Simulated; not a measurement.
# V2O8Cs4Na2, a composed functional: a self-consistent calculation at fixed positions

Program: an electronic-structure code (development build), plane waves with its own PAW datasets. The cell matches entry 1540262 of the Crystallography Open Database, at 1.010 times its volume per atom.

## Input

Lengths are in Å, energies in eV and positions fractional. Keys for the starting density, mixing and convergence are left out.

```yaml
crystal:
  lattice:
    - [8.426531, 0.0, 0.0]
    - [0.0, 6.267477, 0.0]
    - [-0.286255, 0.0, 6.16151]
  atoms:
    - { symbol: V, position: [0.2422, 0.25, 0.2907] }
    - { symbol: V, position: [0.7578, 0.75, 0.7093] }
    - { symbol: O, position: [0.4471, 0.25, 0.3004] }
    - { symbol: O, position: [0.5529, 0.75, 0.6996] }
    - { symbol: Cs, position: [0.5038, 0.25, 0.7994] }
    - { symbol: Cs, position: [0.4962, 0.75, 0.2006] }
    - { symbol: O, position: [0.1756, 0.25, 0.5503] }
    - { symbol: O, position: [0.8244, 0.75, 0.4497] }
    - { symbol: Na, position: [0.0236, 0.25, 0.8673] }
    - { symbol: Na, position: [0.9764, 0.75, 0.1327] }
    - { symbol: O, position: [0.83, 0.529, 0.8486] }
    - { symbol: O, position: [0.17, 0.029, 0.1514] }
    - { symbol: O, position: [0.17, 0.471, 0.1514] }
    - { symbol: O, position: [0.83, 0.971, 0.8486] }
    - { symbol: Cs, position: [0.8149, 0.25, 0.3435] }
    - { symbol: Cs, position: [0.1851, 0.75, 0.6565] }
kpoints:
  mp_grid: { grid: [2, 3, 3], shift: [0.0, 0.0, 0.0] }
magnetization:
  spin_polarized: false
scf:
  occupations: { method: fermi_dirac }
  lower_state_search: "off"
hamiltonian:
  pseudopotentials: { kind: paw }
  xc:
    exchange: { pbe: { weight: 1.0, kappa: 0.788, mu: 0.1273 } }
    correlation: pbe
basis:
  ecutwfc: 420
```

## Result

- Free energy: -35523.8801 eV per cell, -2220.2425 eV per atom (its zero depends on the PAW datasets)
- Energy extrapolated to zero smearing: -35523.8801 eV per cell
- Valence electrons: 128
- k-points at the start of the run: 8
- Spin: not polarised

Electrons near each atom are the smooth valence density's integral over a sphere (radii in Å: V 1.40, O 0.95, Cs 1.40, Na 1.40). The spheres may overlap, only waves up to 11 Å⁻¹ are summed, and the values aren't ionic charges.

| Atom | Electrons |
|---|---|
| V 1 | 14.75 |
| V 2 | 14.75 |
| O 3 | 5.65 |
| O 4 | 5.65 |
| Cs 5 | 6.69 |
| Cs 6 | 6.69 |
| O 7 | 5.66 |
| O 8 | 5.66 |
| Na 9 | 8.34 |
| Na 10 | 8.34 |
| O 11 | 5.66 |
| O 12 | 5.66 |
| O 13 | 5.66 |
| O 14 | 5.66 |
| Cs 15 | 6.69 |
| Cs 16 | 6.69 |

Long-wave Fourier components of the smooth valence density, as its integral over the cell times exp(-iG·r), in electrons:

| h k l | d, Å | Re | Im |
|---|---|---|---|
| 1 0 0 | 8.418 | 14.3 | 0.00 |
| 0 0 1 | 6.162 | 0.73 | 0.00 |
| 1 0 -1 | 5.086 | 35.3 | 0.00 |
| 1 1 0 | 5.027 | -29.7 | 0.00 |
| 1 -1 0 | 5.027 | 29.7 | 0.00 |
| 1 0 1 | 4.865 | -17.6 | 0.00 |
| 0 1 1 | 4.394 | -17.1 | 0.00 |
| 0 1 -1 | 4.394 | 17.1 | 0.00 |
| 2 0 0 | 4.209 | -11.6 | 0.00 |
| 1 1 -1 | 3.949 | -0.56 | 0.00 |
| 1 -1 -1 | 3.949 | 0.56 | 0.00 |
| 1 1 1 | 3.843 | 14.4 | 0.00 |
| 1 -1 1 | 3.843 | -14.4 | 0.00 |
| 2 0 -1 | 3.553 | 14.9 | 0.00 |

This state isn't known to be the ground state.
